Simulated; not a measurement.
# Mg6Ir2Zn, a composed functional: a self-consistent calculation at fixed positions

Program: an electronic-structure code (development build), plane waves with its own PAW datasets. The cell is a crystal's, with a point defect. It was generated, and needn't be a real material.

## Input

Lengths are in Å, energies in eV and positions fractional. Keys for the starting density, mixing and convergence are left out.

```yaml
crystal:
  lattice:
    - [4.769544, -0.027959, -0.025579]
    - [-2.408985, 4.07999, 0.042472]
    - [-0.046272, 0.062002, 8.733191]
  atoms:
    - { symbol: Mg, position: [0.289166, 0.638409, 0.573802] }
    - { symbol: Mg, position: [0.67042, 0.375108, 0.090102] }
    - { symbol: Mg, position: [0.318436, 0.643986, 0.928802] }
    - { symbol: Mg, position: [0.688825, 0.31791, 0.426205] }
    - { symbol: Mg, position: [0.991588, 0.008452, 0.254478] }
    - { symbol: Mg, position: [0.952176, 0.956743, 0.749451] }
    - { symbol: Ir, position: [0.330671, 0.682965, 0.22487] }
    - { symbol: Ir, position: [0.625029, 0.289869, 0.760085] }
    - { symbol: Zn, position: [0.135795, 0.968134, 0.982081] }
kpoints:
  mp_grid: { grid: [5, 5, 2], shift: [0.0, 0.5, 0.5] }
magnetization:
  spin_polarized: false
scf:
  occupations: { method: fermi_dirac }
  lower_state_search: "off"
hamiltonian:
  pseudopotentials: { kind: paw }
  xc:
    exchange: { pbe: { weight: 1.0, kappa: 1.045, mu: 0.2608 } }
    correlation: { pbe: { weight: 1.0, beta: 0.0527 } }
basis:
  ecutwfc: 420
```

## Result

- Free energy: -38968.2354 eV per cell, -4329.8039 eV per atom (its zero depends on the PAW datasets)
- Energy extrapolated to zero smearing: -38968.1643 eV per cell
- Valence electrons: 106
- k-points at the start of the run: 25
- Spin: not polarised

Electrons near each atom are the smooth valence density's integral over a sphere (radii in Å: Mg 1.40, Ir 1.40, Zn 1.40). The spheres may overlap, only waves up to 11 Å⁻¹ are summed, and the values aren't ionic charges.

| Atom | Electrons |
|---|---|
| Mg 1 | 8.87 |
| Mg 2 | 9.11 |
| Mg 3 | 9.25 |
| Mg 4 | 8.89 |
| Mg 5 | 9.13 |
| Mg 6 | 9.28 |
| Ir 7 | 15.88 |
| Ir 8 | 15.83 |
| Zn 9 | 11.62 |

Long-wave Fourier components of the smooth valence density, as its integral over the cell times exp(-iG·r), in electrons:

| h k l | d, Å | Re | Im |
|---|---|---|---|
| 0 0 1 | 8.732 | 14.2 | 0.47 |
| 0 0 2 | 4.366 | -13.9 | -0.86 |
| 1 -1 0 | 4.135 | -9.54 | -8.05 |
| 1 0 0 | 4.093 | -5.28 | -7.26 |
| 0 1 0 | 4.066 | -2.20 | 2.43 |
| 1 -1 -1 | 3.761 | -2.43 | -9.54 |
| 1 -1 1 | 3.714 | 15.7 | -6.38 |
| 1 0 -1 | 3.709 | 9.31 | -7.20 |
| 0 1 1 | 3.706 | 14.6 | 7.49 |
| 1 0 1 | 3.703 | -3.92 | -9.76 |
| 0 1 -1 | 3.666 | -1.85 | 2.03 |
| 1 -1 -2 | 3.027 | -10.5 | -6.98 |
| 0 1 2 | 2.997 | -4.69 | 7.42 |
| 1 0 -2 | 2.989 | -0.60 | -11.2 |

This state isn't known to be the ground state.
